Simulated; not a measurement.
# GdH2, PBEsol with spin-orbit coupling: a self-consistent calculation at fixed positions

Program: an electronic-structure code (development build), plane waves with its own PAW datasets. The cell is strained, with displaced atoms. It was generated, and needn't be a real material.

## Input

Lengths are in Å, energies in eV and positions fractional. Keys for the starting density, mixing and convergence are left out.

```yaml
crystal:
  lattice:
    - [-0.026952, 2.729573, 2.667662]
    - [2.622536, -0.004039, 2.644749]
    - [2.597203, 2.681327, 0.021294]
  atoms:
    - { symbol: Gd, position: [0.0334, 0.999251, 0.994598], spin: 7, spin_axis: [0.69574, 0.71827, 0.0057] }
    - { symbol: H, position: [0.256787, 0.211745, 0.267252] }
    - { symbol: H, position: [0.76801, 0.724446, 0.748151] }
kpoints:
  mp_grid: { grid: [6, 6, 6], shift: [0.5, 0.0, 0.5] }
magnetization:
  noncollinear: true
  spin_orbit: true
scf:
  occupations: { method: fermi_dirac }
hamiltonian:
  pseudopotentials: { kind: paw_fr }
  xc: pbesol
basis:
  ecutwfc: 420
```

## Result

- Free energy: -9271.2749 eV per cell, -3090.4250 eV per atom (its zero depends on the PAW datasets)
- Energy extrapolated to zero smearing: -9271.2554 eV per cell
- Valence electrons: 20
- k-points at the start of the run: 216
- Spin: spinor wavefunctions
- Total spin moment of the cell: about (4.9, 5.1, 0.0) μB

Electrons near each atom are the smooth valence density's integral over a sphere (radii in Å: Gd 1.40, H 0.66). The spheres may overlap, only waves up to 11 Å⁻¹ are summed, and the values aren't ionic charges. The spin moments are the program's own, under a smooth weight round each atom that overlaps its neighbours', so an atom can show some of a neighbour's spin and they needn't add up to the total.

| Atom | Electrons | Spin moment (x, y, z), μB |
|---|---|---|
| Gd 1 | 15.72 | 4.61, 4.75, 0.04 |
| H 2 | 0.67 | 0.18, 0.19, 0.00 |
| H 3 | 0.67 | 0.17, 0.18, 0.00 |

Long-wave Fourier components of the smooth valence density, as the integral over the cell of the density times exp(-iG·r), in electrons:

| h k l | d, Å | Re | Im |
|---|---|---|---|
| 1 0 0 | 3.107 | 10.5 | -2.23 |
| 0 1 0 | 3.072 | 10.6 | 0.07 |
| 1 1 1 | 3.065 | 10.4 | -1.79 |
| 0 0 1 | 3.033 | 10.4 | 0.36 |
| 1 0 1 | 2.707 | 7.99 | -1.49 |
| 1 1 0 | 2.645 | 7.77 | -2.07 |
| 0 1 1 | 2.623 | 7.89 | 0.15 |
| 2 1 1 | 1.908 | 6.50 | -2.25 |
| 1 -1 0 | 1.902 | 6.73 | -1.52 |
| 0 1 -1 | 1.877 | 6.70 | 0.04 |
| 1 1 2 | 1.865 | 6.60 | -0.77 |
| 1 0 -1 | 1.863 | 6.47 | -1.43 |
| 1 2 1 | 1.862 | 6.53 | -0.73 |
| 2 0 1 | 1.641 | 4.16 | -1.69 |

This state isn't known to be the ground state.
